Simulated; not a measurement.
# Ni3Mo3Br3Co12Nb4, PBE: a self-consistent calculation at fixed positions

Program: an electronic-structure code (development build), plane waves with its own PAW datasets. The cell is a stack of two films. It was generated, and needn't be a real material.

## Input

Lengths are in Å, energies in eV and positions fractional. Keys for the starting density, mixing and convergence are left out.

```yaml
crystal:
  lattice:
    - [5.743849, -0.012995, -0.070416]
    - [0.009713, -4.562916, 0.057352]
    - [-0.175285, -0.190999, 14.768209]
  atoms:
    - { symbol: Ni, position: [0.978474, 0.661362, 0.359221] }
    - { symbol: Ni, position: [0.094577, 0.67451, 0.053079] }
    - { symbol: Ni, position: [0.4815, 0.667876, 0.154616] }
    - { symbol: Mo, position: [0.149392, 0.155022, 0.214775] }
    - { symbol: Mo, position: [0.751761, 0.191044, 0.048971] }
    - { symbol: Mo, position: [0.668609, 0.177835, 0.289308] }
    - { symbol: Br, position: [0.86246, 0.658564, 0.186984] }
    - { symbol: Br, position: [0.353451, 0.663988, 0.322105] }
    - { symbol: Br, position: [0.349603, 0.171985, 0.053769] }
    - { symbol: Co, position: [0.867393, 0.395839, 0.48303] }
    - { symbol: Co, position: [0.86476, 0.435023, 0.756148] }
    - { symbol: Co, position: [0.365956, 0.45273, 0.47565] }
    - { symbol: Co, position: [0.373752, 0.415821, 0.752061] }
    - { symbol: Co, position: [0.359366, 0.740484, 0.617611] }
    - { symbol: Co, position: [0.354276, 0.767748, 0.893914] }
    - { symbol: Co, position: [0.853535, 0.767029, 0.62364] }
    - { symbol: Co, position: [0.867535, 0.772776, 0.896671] }
    - { symbol: Nb, position: [0.609908, 0.907385, 0.477744] }
    - { symbol: Nb, position: [0.618561, 0.934205, 0.75449] }
    - { symbol: Nb, position: [0.125632, 0.273597, 0.617365] }
    - { symbol: Nb, position: [0.121272, 0.252622, 0.893478] }
    - { symbol: Co, position: [0.623409, 0.292457, 0.616813] }
    - { symbol: Co, position: [0.620951, 0.26196, 0.890645] }
    - { symbol: Co, position: [0.119666, 0.926203, 0.482125] }
    - { symbol: Co, position: [0.117045, 0.918477, 0.757867] }
kpoints:
  mp_grid: { grid: [3, 4, 2], shift: [0.5, 0.0, 0.0] }
magnetization:
  spin_polarized: false
scf:
  occupations: { method: fermi_dirac, width: 0.0363 }
  lower_state_search: "off"
hamiltonian:
  pseudopotentials: { kind: paw }
  xc: pbe
basis:
  ecutwfc: 420
```

## Result

- Free energy: -120446.1096 eV per cell, -4817.8444 eV per atom (its zero depends on the PAW datasets)
- Energy extrapolated to zero smearing: -120446.0081 eV per cell
- Valence electrons: 373
- k-points at the start of the run: 14
- Spin: not polarised

Electrons near each atom are the smooth valence density's integral over a sphere (radii in Å: Ni 1.38, Mo 1.40, Br 1.40, Co 1.39, Nb 1.40). The spheres may overlap, only waves up to 11 Å⁻¹ are summed, and the values aren't ionic charges.

| Atom | Electrons |
|---|---|
| Ni 1 | 17.75 |
| Ni 2 | 17.44 |
| Ni 3 | 17.54 |
| Mo 4 | 12.32 |
| Mo 5 | 12.50 |
| Mo 6 | 12.25 |
| Br 7 | 6.30 |
| Br 8 | 6.29 |
| Br 9 | 6.35 |
| Co 10 | 16.72 |
| Co 11 | 16.82 |
| Co 12 | 16.71 |
| Co 13 | 16.86 |
| Co 14 | 16.88 |
| Co 15 | 16.53 |
| Co 16 | 16.81 |
| Co 17 | 16.57 |
| Nb 18 | 11.25 |
| Nb 19 | 11.49 |
| Nb 20 | 11.47 |
| Nb 21 | 11.35 |
| Co 22 | 16.79 |
| Co 23 | 16.75 |
| Co 24 | 16.62 |
| Co 25 | 16.78 |

Long-wave Fourier components of the smooth valence density, as its integral over the cell times exp(-iG·r), in electrons:

| h k l | d, Å | Re | Im |
|---|---|---|---|
| 0 0 1 | 14.761 | -22.9 | 57.3 |
| 0 0 2 | 7.381 | 5.16 | -2.18 |
| 1 0 0 | 5.743 | 11.8 | -1.32 |
| 1 0 -1 | 5.396 | -2.47 | 3.18 |
| 1 0 1 | 5.309 | -7.94 | -6.88 |
| 0 0 3 | 4.920 | -28.0 | -0.16 |
| 1 0 -2 | 4.586 | 14.3 | -18.3 |
| 0 1 0 | 4.562 | -23.1 | 23.8 |
| 1 0 2 | 4.480 | 3.47 | 13.7 |
| 0 1 1 | 4.390 | 16.5 | 3.88 |
| 0 1 -1 | 4.327 | 3.80 | -0.06 |
| 0 1 2 | 3.926 | 0.01 | 11.1 |
| 0 1 -2 | 3.837 | -4.50 | 0.90 |
| 1 0 -3 | 3.782 | 29.4 | 33.8 |

This state isn't known to be the ground state.
